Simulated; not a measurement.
# Pd2Ag2Te8, PBE: a self-consistent calculation at fixed positions

Program: an electronic-structure code (development build), plane waves with its own PAW datasets. The cell is a known structure type with other elements put in, then strained and with its atoms displaced. It was generated, and needn't be a real material.

## Input

Lengths are in Å, energies in eV and positions fractional. Keys for the starting density, mixing and convergence are left out.

```yaml
crystal:
  lattice:
    - [-3.225143, -0.186812, 8.635073]
    - [0.037492, 4.553473, -0.087174]
    - [-9.043563, -0.074817, 0.124873]
  atoms:
    - { symbol: Pd, position: [0.99904, 0.995874, 0.010695] }
    - { symbol: Pd, position: [0.504425, 0.977081, 0.474108] }
    - { symbol: Ag, position: [0.240345, 0.439387, 0.244716] }
    - { symbol: Ag, position: [0.751995, 0.560934, 0.738561] }
    - { symbol: Te, position: [0.011197, 0.041252, 0.709429] }
    - { symbol: Te, position: [0.506448, 0.053435, 0.795254] }
    - { symbol: Te, position: [0.01218, 0.969145, 0.292166] }
    - { symbol: Te, position: [0.500746, 0.992388, 0.205266] }
    - { symbol: Te, position: [0.240074, 0.43372, 0.964668] }
    - { symbol: Te, position: [0.272137, 0.4314, 0.530325] }
    - { symbol: Te, position: [0.759209, 0.554075, 0.045486] }
    - { symbol: Te, position: [0.723809, 0.568282, 0.465148] }
kpoints:
  mp_grid: { grid: [2, 4, 2], shift: [0.0, 0.0, 0.0] }
magnetization:
  spin_polarized: false
scf:
  occupations: { method: methfessel_paxton, width: 0.0505 }
  lower_state_search: "off"
hamiltonian:
  pseudopotentials: { kind: paw }
  xc: pbe
basis:
  ecutwfc: 420
```

## Result

- Free energy: -84966.8752 eV per cell, -7080.5729 eV per atom (its zero depends on the PAW datasets)
- Energy extrapolated to zero smearing: -84966.8753 eV per cell
- Valence electrons: 202
- k-points at the start of the run: 12
- Spin: not polarised

Electrons near each atom are the smooth valence density's integral over a sphere (radii in Å: Pd 1.40, Ag 1.40, Te 1.40). The spheres may overlap, only waves up to 11 Å⁻¹ are summed, and the values aren't ionic charges.

| Atom | Electrons |
|---|---|
| Pd 1 | 17.19 |
| Pd 2 | 17.23 |
| Ag 3 | 18.12 |
| Ag 4 | 18.03 |
| Te 5 | 13.99 |
| Te 6 | 13.94 |
| Te 7 | 14.01 |
| Te 8 | 14.03 |
| Te 9 | 14.01 |
| Te 10 | 13.97 |
| Te 11 | 13.94 |
| Te 12 | 13.99 |

Long-wave Fourier components of the smooth valence density, as its integral over the cell times exp(-iG·r), in electrons:

| h k l | d, Å | Re | Im |
|---|---|---|---|
| 1 0 0 | 8.585 | -1.40 | -0.93 |
| 0 0 1 | 8.428 | -0.20 | -5.19 |
| 1 0 1 | 7.532 | 0.98 | -0.69 |
| 1 0 -1 | 5.153 | 43.2 | -2.27 |
| 0 1 0 | 4.551 | 2.92 | -2.60 |
| 2 0 1 | 4.550 | -1.73 | -0.45 |
| 1 0 2 | 4.479 | -0.04 | -6.28 |
| 2 0 0 | 4.293 | -0.79 | -7.36 |
| 0 0 2 | 4.214 | -0.86 | -0.95 |
| 1 -1 0 | 4.085 | 30.2 | -1.44 |
| 0 1 -1 | 4.008 | -1.34 | -0.89 |
| 0 1 1 | 4.001 | 3.54 | -6.60 |
| 1 1 0 | 3.960 | -27.6 | -0.62 |
| 1 -1 1 | 3.956 | 27.4 | 0.48 |

This state isn't known to be the ground state.
